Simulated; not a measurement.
# Ba2YCu3O7, r2SCAN: a self-consistent calculation at fixed positions

Program: an electronic-structure code (development build), plane waves with its own PAW datasets. The cell matches entry 1008353 of the Crystallography Open Database, at 1.032 times its volume per atom.

## Input

Lengths are in Å, energies in eV and positions fractional. Keys for the starting density, mixing and convergence are left out.

```yaml
crystal:
  lattice:
    - [3.85985256, 0.0, 0.0]
    - [0.0, 3.92563517, 0.0]
    - [0.0, 0.0, 11.79863095]
  atoms:
    - { symbol: Ba, position: [0.5, 0.5, 0.1839] }
    - { symbol: Ba, position: [0.5, 0.5, 0.8161] }
    - { symbol: "Y", position: [0.5, 0.5, 0.5] }
    - { symbol: Cu, position: [0.0, 0.0, 0.0] }
    - { symbol: Cu, position: [0.0, 0.0, 0.3547] }
    - { symbol: Cu, position: [0.0, 0.0, 0.6453] }
    - { symbol: O, position: [0.0, 0.0, 0.1581] }
    - { symbol: O, position: [0.0, 0.0, 0.8419] }
    - { symbol: O, position: [0.5, 0.0, 0.3779] }
    - { symbol: O, position: [0.5, 0.0, 0.6221] }
    - { symbol: O, position: [0.0, 0.5, 0.3776] }
    - { symbol: O, position: [0.0, 0.5, 0.6224] }
    - { symbol: O, position: [0.0, 0.5, 0.0] }
kpoints:
  mp_grid: { grid: [5, 5, 2], shift: [0.5, 0.0, 0.5] }
magnetization:
  spin_polarized: false
scf:
  occupations: { method: fermi_dirac, width: 0.026 }
  lower_state_search: "off"
hamiltonian:
  pseudopotentials: { kind: paw }
  xc: r2scan
basis:
  ecutwfc: 500
```

## Result

- Free energy: -39670.8566 eV per cell, -3051.6044 eV per atom (its zero depends on the PAW datasets)
- Energy extrapolated to zero smearing: -39670.8534 eV per cell
- Valence electrons: 130
- k-points at the start of the run: 9
- Spin: not polarised

Electrons near each atom are the smooth valence density's integral over a sphere (radii in Å: Ba 1.40, Y 1.40, Cu 1.40, O 0.95). The spheres may overlap, only waves up to 11 Å⁻¹ are summed, and the values aren't ionic charges.

| Atom | Electrons |
|---|---|
| Ba 1 | 7.36 |
| Ba 2 | 7.36 |
| Y 3 | 8.85 |
| Cu 4 | 19.22 |
| Cu 5 | 18.98 |
| Cu 6 | 18.98 |
| O 7 | 5.65 |
| O 8 | 5.65 |
| O 9 | 5.71 |
| O 10 | 5.71 |
| O 11 | 5.71 |
| O 12 | 5.71 |
| O 13 | 5.62 |

Long-wave Fourier components of the smooth valence density, as its integral over the cell times exp(-iG·r), in electrons:

| h k l | d, Å | Re | Im |
|---|---|---|---|
| 0 0 1 | 11.799 | -11.6 | 0.00 |
| 0 0 2 | 5.899 | 9.24 | 0.00 |
| 0 0 3 | 3.933 | 37.3 | 0.00 |
| 0 1 0 | 3.926 | 35.9 | 0.00 |
| 1 0 0 | 3.860 | 46.3 | 0.00 |
| 0 1 1 | 3.725 | -0.48 | 0.00 |
| 0 1 -1 | 3.725 | -0.48 | 0.00 |
| 1 0 1 | 3.668 | 9.76 | 0.00 |
| 1 0 -1 | 3.668 | 9.76 | 0.00 |
| 0 1 2 | 3.268 | -1.63 | 0.00 |
| 0 1 -2 | 3.268 | -1.63 | 0.00 |
| 1 0 2 | 3.230 | 7.81 | 0.00 |
| 1 0 -2 | 3.230 | 7.81 | 0.00 |
| 0 0 4 | 2.950 | -25.7 | 0.00 |

This state isn't known to be the ground state.
